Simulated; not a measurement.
# NiLi2Se4, B3LYP: a self-consistent calculation at fixed positions

Program: an electronic-structure code (development build), plane waves with its own PAW datasets. The cell is a known structure type with other elements put in, at an estimated volume. It was generated, and needn't be a real material.

## Input

Lengths are in Å, energies in eV and positions fractional. Keys for the starting density, mixing and convergence are left out.

```yaml
crystal:
  lattice:
    - [0.0, 3.427851, 0.0]
    - [6.452279, -1.713926, 0.0]
    - [2.761918, 0.0, -5.467667]
  atoms:
    - { symbol: Ni, position: [0.0, 0.0, 0.0] }
    - { symbol: Li, position: [0.7408, 0.4816, 0.3049] }
    - { symbol: Li, position: [0.2592, 0.5184, 0.6951] }
    - { symbol: Se, position: [0.6375, 0.275, 0.027] }
    - { symbol: Se, position: [0.3625, 0.725, 0.973] }
    - { symbol: Se, position: [0.1108, 0.2216, 0.5512] }
    - { symbol: Se, position: [0.8892, 0.7784, 0.4488] }
kpoints:
  mp_grid: { grid: [4, 2, 2], shift: [0, 0, 0] }
magnetization:
  spin_polarized: false
scf:
  occupations: { method: fermi_dirac, width: 0.0376 }
hamiltonian:
  pseudopotentials: { kind: paw }
  xc: b3lyp
basis:
  ecutwfc: 420
```

## Result

The hybrid ran on the mesh above. Its free energy and density were then corrected to a 6×3×4 mesh, by adding the change that a BLYP run showed between the two meshes.

- Free energy: -28174.7906 eV per cell, -4024.9701 eV per atom (its zero depends on the PAW datasets)
- Valence electrons: 88
- k-points at the start of the run: 12
- Spin: not polarised

Electrons near each atom are the smooth valence density's integral over a sphere (radii in Å: Ni 1.38, Li 1.40, Se 1.40). The spheres may overlap, only waves up to 11 Å⁻¹ are summed, and the values aren't ionic charges.

| Atom | Electrons |
|---|---|
| Ni 1 | 17.59 |
| Li 2 | 3.26 |
| Li 3 | 3.26 |
| Se 4 | 14.94 |
| Se 5 | 14.94 |
| Se 6 | 14.91 |
| Se 7 | 14.91 |

Long-wave Fourier components of the smooth valence density, as its integral over the cell times exp(-iG·r), in electrons:

| h k l | d, Å | Re | Im |
|---|---|---|---|
| 0 1 0 | 5.759 | 12.1 | 0.00 |
| 0 0 1 | 5.468 | 15.5 | 0.00 |
| 0 1 1 | 5.348 | 12.4 | 0.00 |
| 0 1 -1 | 3.293 | 5.16 | 0.00 |
| 1 0 0 | 3.285 | 16.5 | 0.00 |
| 1 -1 0 | 3.285 | 16.5 | 0.00 |
| 0 2 1 | 3.215 | 16.0 | 0.00 |
| 0 1 2 | 3.062 | -3.47 | 0.00 |
| 1 0 1 | 2.991 | -5.35 | 0.00 |
| 1 -1 -1 | 2.991 | -5.35 | 0.00 |
| 0 2 0 | 2.880 | -23.1 | 0.00 |
| 0 0 2 | 2.734 | 45.7 | 0.00 |
| 0 2 2 | 2.674 | -25.5 | 0.00 |
| 1 0 -1 | 2.669 | -24.4 | 0.00 |

This state isn't known to be the ground state.
